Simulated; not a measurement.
# Te4Th2I4, BLYP: a self-consistent calculation at fixed positions

Program: an electronic-structure code (development build), plane waves with its own PAW datasets. The cell matches entry 1526370 of the Crystallography Open Database, at 1.049 times its volume per atom.

## Input

Lengths are in Å, energies in eV and positions fractional. Keys for the starting density, mixing and convergence are left out.

```yaml
crystal:
  lattice:
    - [7.764159, 0.0, 0.0]
    - [3.882079, -7.282582, 0.0]
    - [2.847878, 0.0, -7.315754]
  atoms:
    - { symbol: Te, position: [0.1343, 0.0, 0.6549] }
    - { symbol: Te, position: [0.8657, 0.0, 0.3451] }
    - { symbol: Th, position: [0.1415, 0.717, 0.0] }
    - { symbol: Th, position: [0.8585, 0.283, 0.0] }
    - { symbol: Te, position: [0.6537, 0.0, 0.125] }
    - { symbol: Te, position: [0.3463, 0.0, 0.875] }
    - { symbol: I, position: [0.4366, 0.5846, 0.2549] }
    - { symbol: I, position: [0.9788, 0.5846, 0.7451] }
    - { symbol: I, position: [0.5634, 0.4154, 0.7451] }
    - { symbol: I, position: [0.0212, 0.4154, 0.2549] }
kpoints:
  mp_grid: { grid: [3, 3, 3], shift: [0.0, 0.5, 0.0] }
magnetization:
  spin_polarized: false
scf:
  occupations: { method: fermi_dirac }
  lower_state_search: "off"
hamiltonian:
  pseudopotentials: { kind: paw }
  xc: blyp
basis:
  ecutwfc: 420
```

## Result

- Free energy: -84653.0591 eV per cell, -8465.3059 eV per atom (its zero depends on the PAW datasets)
- Energy extrapolated to zero smearing: -84653.0550 eV per cell
- Valence electrons: 156
- k-points at the start of the run: 10
- Spin: not polarised

Electrons near each atom are the smooth valence density's integral over a sphere (radii in Å: Te 1.40, Th 1.40, I 1.40). The spheres may overlap, only waves up to 11 Å⁻¹ are summed, and the values aren't ionic charges.

| Atom | Electrons |
|---|---|
| Te 1 | 14.12 |
| Te 2 | 14.12 |
| Th 3 | 8.45 |
| Th 4 | 8.45 |
| Te 5 | 14.13 |
| Te 6 | 14.13 |
| I 7 | 15.15 |
| I 8 | 15.15 |
| I 9 | 15.15 |
| I 10 | 15.15 |

Long-wave Fourier components of the smooth valence density, as its integral over the cell times exp(-iG·r), in electrons:

| h k l | d, Å | Re | Im |
|---|---|---|---|
| 0 0 1 | 7.316 | 21.3 | 0.00 |
| 0 1 0 | 7.283 | 0.65 | 0.00 |
| 1 0 0 | 6.480 | 16.0 | 0.00 |
| 1 1 0 | 6.480 | 16.0 | 0.00 |
| 1 0 1 | 5.893 | 7.08 | 0.00 |
| 1 1 1 | 5.893 | 7.08 | 0.00 |
| 0 1 1 | 5.161 | 2.20 | 0.00 |
| 0 1 -1 | 5.161 | 2.20 | 0.00 |
| 1 0 -1 | 4.218 | -25.5 | 0.00 |
| 1 1 -1 | 4.218 | -25.5 | 0.00 |
| 1 -1 0 | 4.032 | -13.0 | 0.00 |
| 1 2 0 | 4.032 | -13.0 | 0.00 |
| 1 -1 1 | 3.878 | 34.3 | 0.00 |
| 1 2 1 | 3.878 | 34.3 | 0.00 |

This state isn't known to be the ground state.
